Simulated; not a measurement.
# CeB6, r2SCAN: a self-consistent calculation at fixed positions

Program: an electronic-structure code (development build), plane waves with its own PAW datasets. The cell is disordered. It was generated, and needn't be a real material.

## Input

Lengths are in Å, energies in eV and positions fractional. Keys for the starting density, mixing and convergence are left out.

```yaml
crystal:
  lattice:
    - [4.111841, 0.284406, 0.076981]
    - [-0.199464, 4.72693, 1.07666]
    - [-0.657719, 0.377048, 3.882975]
  atoms:
    - { symbol: Ce, position: [0.040569, 0.336432, 0.375189] }
    - { symbol: B, position: [0.609524, 0.784711, 0.058618] }
    - { symbol: B, position: [0.205118, 0.974968, 0.045745] }
    - { symbol: B, position: [0.625655, 0.29022, 0.832352] }
    - { symbol: B, position: [0.573919, 0.979065, 0.391988] }
    - { symbol: B, position: [0.325234, 0.592215, 0.816622] }
    - { symbol: B, position: [0.927809, 0.809504, 0.760286] }
kpoints:
  mp_grid: { grid: [5, 4, 5], shift: [0.5, 0.5, 0.5] }
magnetization:
  spin_polarized: false
scf:
  occupations: { method: fermi_dirac, width: 0.036 }
  lower_state_search: standard
hamiltonian:
  pseudopotentials: { kind: paw }
  xc: r2scan
basis:
  ecutwfc: 500
```

## Result

- Free energy: -7524.1558 eV per cell, -1074.8794 eV per atom (its zero depends on the PAW datasets)
- Energy extrapolated to zero smearing: -7524.1507 eV per cell
- Valence electrons: 30
- k-points at the start of the run: 50
- Spin: not polarised

Electrons near each atom are the smooth valence density's integral over a sphere (radii in Å: Ce 1.40, B 1.15). The spheres may overlap, only waves up to 11 Å⁻¹ are summed, and the values aren't ionic charges.

| Atom | Electrons |
|---|---|
| Ce 1 | 9.57 |
| B 2 | 2.97 |
| B 3 | 2.81 |
| B 4 | 2.59 |
| B 5 | 2.82 |
| B 6 | 2.85 |
| B 7 | 3.01 |

Long-wave Fourier components of the smooth valence density, as the integral over the cell of the density times exp(-iG·r), in electrons:

| h k l | d, Å | Re | Im |
|---|---|---|---|
| 0 1 0 | 4.586 | -0.86 | -2.89 |
| 1 0 0 | 4.068 | 3.58 | -0.95 |
| 0 0 1 | 3.704 | -0.70 | -1.65 |
| 0 1 1 | 3.489 | -1.73 | 4.18 |
| 1 1 0 | 3.172 | -3.04 | -2.29 |
| 1 0 -1 | 2.985 | -2.61 | 2.01 |
| 1 -1 0 | 2.929 | -1.27 | 4.05 |
| 1 -1 -1 | 2.773 | -1.81 | -4.77 |
| 1 0 1 | 2.545 | -2.89 | -1.48 |
| 1 1 1 | 2.539 | -0.99 | 4.15 |
| 0 1 -1 | 2.510 | 2.99 | 3.19 |
| 0 2 1 | 2.316 | 1.59 | -1.66 |
| 1 1 -1 | 2.297 | 4.95 | -2.82 |
| 0 2 0 | 2.293 | -1.28 | 3.05 |

This state isn't known to be the ground state. Spin polarisation was switched off, and a magnetic state may lie much lower.
